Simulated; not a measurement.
# Sn2PrNi, PBE: a self-consistent calculation at fixed positions

Program: an electronic-structure code (development build), plane waves with its own PAW datasets. The cell is a crystal's, with a point defect. It was generated, and needn't be a real material.

## Input

Lengths are in Å, energies in eV and positions fractional. Keys for the starting density, mixing and convergence are left out.

```yaml
crystal:
  lattice:
    - [-0.034114, 4.481423, -0.000614]
    - [4.492233, -0.034114, -0.018342]
    - [2.250035, 2.224357, -5.12534]
  atoms:
    - { symbol: Sn, position: [0.39608, 0.345548, 0.244752] }
    - { symbol: Sn, position: [0.609401, 0.610794, 0.724941] }
    - { symbol: Pr, position: [0.054836, 0.063828, 0.948468] }
    - { symbol: Ni, position: [0.226477, 0.754394, 0.537207] }
kpoints:
  mp_grid: { grid: [5, 5, 4], shift: [0.0, 0.5, 0.5] }
magnetization:
  spin_polarized: false
scf:
  occupations: { method: fermi_dirac }
  lower_state_search: "off"
hamiltonian:
  pseudopotentials: { kind: paw }
  xc: pbe
basis:
  ecutwfc: 420
```

## Result

- Free energy: -24823.1076 eV per cell, -6205.7769 eV per atom (its zero depends on the PAW datasets)
- Energy extrapolated to zero smearing: -24822.8651 eV per cell
- Valence electrons: 59
- k-points at the start of the run: 50
- Spin: not polarised

Electrons near each atom are the smooth valence density's integral over a sphere (radii in Å: Sn 1.40, Pr 1.40, Ni 1.38). The spheres may overlap, only waves up to 11 Å⁻¹ are summed, and the values aren't ionic charges.

| Atom | Electrons |
|---|---|
| Sn 1 | 12.33 |
| Sn 2 | 12.49 |
| Pr 3 | 10.39 |
| Ni 4 | 17.73 |

Long-wave Fourier components of the smooth valence density, as its integral over the cell times exp(-iG·r), in electrons:

| h k l | d, Å | Re | Im |
|---|---|---|---|
| 0 0 1 | 5.116 | -8.37 | 6.64 |
| 0 1 1 | 4.125 | -9.95 | -18.8 |
| 1 0 1 | 4.105 | -2.36 | 14.2 |
| 1 0 0 | 4.104 | -6.25 | -17.7 |
| 0 1 0 | 4.101 | -5.90 | 10.4 |
| 1 -1 0 | 3.197 | 8.92 | -4.71 |
| 1 1 1 | 3.148 | 7.88 | 2.77 |
| 0 1 2 | 2.727 | 21.6 | 16.1 |
| 1 -1 -1 | 2.718 | 17.9 | 3.48 |
| 1 0 2 | 2.714 | 12.9 | -8.55 |
| 1 0 -1 | 2.713 | 8.71 | 7.80 |
| 0 1 -1 | 2.706 | 17.7 | -15.2 |
| 1 -1 1 | 2.704 | 14.0 | 1.21 |
| 1 1 2 | 2.689 | 14.1 | -5.71 |

This state isn't known to be the ground state.
